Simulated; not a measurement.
# Sr2Cd2B2S8, r2SCAN: a self-consistent calculation at fixed positions

Program: an electronic-structure code (development build), plane waves with its own PAW datasets. The cell is a known structure type with other elements put in, at an estimated volume. It was generated, and needn't be a real material.

## Input

Lengths are in Å, energies in eV and positions fractional. Keys for the starting density, mixing and convergence are left out.

```yaml
crystal:
  lattice:
    - [-10.14534, 0.0, 0.0]
    - [0.0, -5.010015, 3.142588]
    - [0.0, 5.010015, 3.142588]
  atoms:
    - { symbol: Sr, position: [0.0, 0.0, 0.0] }
    - { symbol: Sr, position: [0.5, 0.0, 0.0] }
    - { symbol: Cd, position: [0.25, 0.61211, 0.27383] }
    - { symbol: Cd, position: [0.75, 0.27383, 0.61211] }
    - { symbol: B, position: [0.25, 0.2701, 0.7057] }
    - { symbol: B, position: [0.75, 0.7057, 0.2701] }
    - { symbol: S, position: [0.5834, 0.9133, 0.4641] }
    - { symbol: S, position: [0.4166, 0.4641, 0.9133] }
    - { symbol: S, position: [0.9166, 0.9133, 0.4641] }
    - { symbol: S, position: [0.0834, 0.4641, 0.9133] }
    - { symbol: S, position: [0.25, 0.9147, 0.7091] }
    - { symbol: S, position: [0.75, 0.7091, 0.9147] }
    - { symbol: S, position: [0.25, 0.1958, 0.3282] }
    - { symbol: S, position: [0.75, 0.3282, 0.1958] }
kpoints:
  mp_grid: { grid: [2, 4, 4], shift: [0.5, 0.0, 0.0] }
magnetization:
  spin_polarized: false
scf:
  occupations: { method: fermi_dirac }
  lower_state_search: "off"
hamiltonian:
  pseudopotentials: { kind: paw }
  xc: r2scan
basis:
  ecutwfc: 500
```

## Result

- Free energy: -31218.3545 eV per cell, -2229.8825 eV per atom (its zero depends on the PAW datasets)
- Energy extrapolated to zero smearing: -31218.1680 eV per cell
- Valence electrons: 114
- k-points at the start of the run: 7
- Spin: not polarised

Electrons near each atom are the smooth valence density's integral over a sphere (radii in Å: Sr 1.40, Cd 1.40, B 1.15, S 1.32). The spheres may overlap, only waves up to 11 Å⁻¹ are summed, and the values aren't ionic charges.

| Atom | Electrons |
|---|---|
| Sr 1 | 8.00 |
| Sr 2 | 8.00 |
| Cd 3 | 18.75 |
| Cd 4 | 18.75 |
| B 5 | 2.56 |
| B 6 | 2.56 |
| S 7 | 5.28 |
| S 8 | 5.28 |
| S 9 | 5.28 |
| S 10 | 5.28 |
| S 11 | 5.37 |
| S 12 | 5.37 |
| S 13 | 5.30 |
| S 14 | 5.30 |

Long-wave Fourier components of the smooth valence density, as its integral over the cell times exp(-iG·r), in electrons:

| h k l | d, Å | Re | Im |
|---|---|---|---|
| 0 0 1 | 5.324 | -0.80 | -4.78 |
| 0 1 0 | 5.324 | -0.80 | -4.78 |
| 2 0 0 | 5.073 | -33.1 | 0.00 |
| 0 1 -1 | 5.010 | -16.1 | 0.00 |
| 1 0 1 | 4.715 | -17.8 | -9.52 |
| 1 0 -1 | 4.715 | 17.8 | -9.52 |
| 1 1 0 | 4.715 | 17.8 | 9.52 |
| 1 -1 0 | 4.715 | -17.8 | 9.52 |
| 1 1 -1 | 4.492 | -25.5 | 0.00 |
| 1 -1 1 | 4.492 | 25.5 | 0.00 |
| 2 0 1 | 3.673 | 23.7 | 7.41 |
| 2 0 -1 | 3.673 | 23.7 | -7.41 |
| 2 1 0 | 3.673 | 23.7 | 7.41 |
| 2 -1 0 | 3.673 | 23.7 | -7.41 |

This state isn't known to be the ground state.
